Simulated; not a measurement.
# BaTl2P2, r2SCAN: a self-consistent calculation at fixed positions

Program: an electronic-structure code (development build), plane waves with its own PAW datasets. The cell is a known structure type with other elements put in, at an estimated volume. It was generated, and needn't be a real material.

## Input

Lengths are in Å, energies in eV and positions fractional. Keys for the starting density, mixing and convergence are left out.

```yaml
crystal:
  lattice:
    - [0.0, 4.760093, 0.0]
    - [4.760093, 0.0, 0.0]
    - [2.380046, 2.380046, -5.61965]
  atoms:
    - { symbol: Ba, position: [0.0, 0.0, 0.0] }
    - { symbol: Tl, position: [0.75, 0.25, 0.5] }
    - { symbol: Tl, position: [0.25, 0.75, 0.5] }
    - { symbol: P, position: [0.3842, 0.3842, 0.2316] }
    - { symbol: P, position: [0.6158, 0.6158, 0.7684] }
kpoints:
  mp_grid: { grid: [4, 4, 3], shift: [0.0, 0.0, 0.5] }
magnetization:
  spin_polarized: false
scf:
  occupations: { method: methfessel_paxton, width: 0.0783 }
  lower_state_search: "off"
hamiltonian:
  pseudopotentials: { kind: paw }
  xc: r2scan
basis:
  ecutwfc: 500
```

## Result

- Free energy: -30401.2175 eV per cell, -6080.2435 eV per atom (its zero depends on the PAW datasets)
- Energy extrapolated to zero smearing: -30401.2174 eV per cell
- Valence electrons: 46
- k-points at the start of the run: 17
- Spin: not polarised

Electrons near each atom are the smooth valence density's integral over a sphere (radii in Å: Ba 1.40, Tl 1.40, P 1.39). The spheres may overlap, only waves up to 11 Å⁻¹ are summed, and the values aren't ionic charges.

| Atom | Electrons |
|---|---|
| Ba 1 | 7.34 |
| Tl 2 | 11.41 |
| Tl 3 | 11.41 |
| P 4 | 4.35 |
| P 5 | 4.35 |

Long-wave Fourier components of the smooth valence density, as its integral over the cell times exp(-iG·r), in electrons:

| h k l | d, Å | Re | Im |
|---|---|---|---|
| 0 0 1 | 5.620 | -13.4 | 0.00 |
| 0 1 1 | 4.383 | 0.91 | 0.00 |
| 1 0 0 | 4.383 | 0.92 | 0.00 |
| 1 0 1 | 4.383 | 0.91 | 0.00 |
| 0 1 0 | 4.383 | 0.92 | 0.00 |
| 1 1 1 | 3.366 | -7.10 | 0.00 |
| 1 -1 0 | 3.366 | -7.06 | 0.00 |
| 0 1 -1 | 2.944 | 5.25 | 0.00 |
| 1 0 -1 | 2.944 | 5.25 | 0.00 |
| 0 1 2 | 2.944 | 5.26 | 0.00 |
| 1 0 2 | 2.944 | 5.26 | 0.00 |
| 1 1 0 | 2.888 | 16.8 | 0.00 |
| 1 1 2 | 2.888 | 16.8 | 0.00 |
| 1 -1 1 | 2.888 | 16.8 | 0.00 |

This state isn't known to be the ground state.
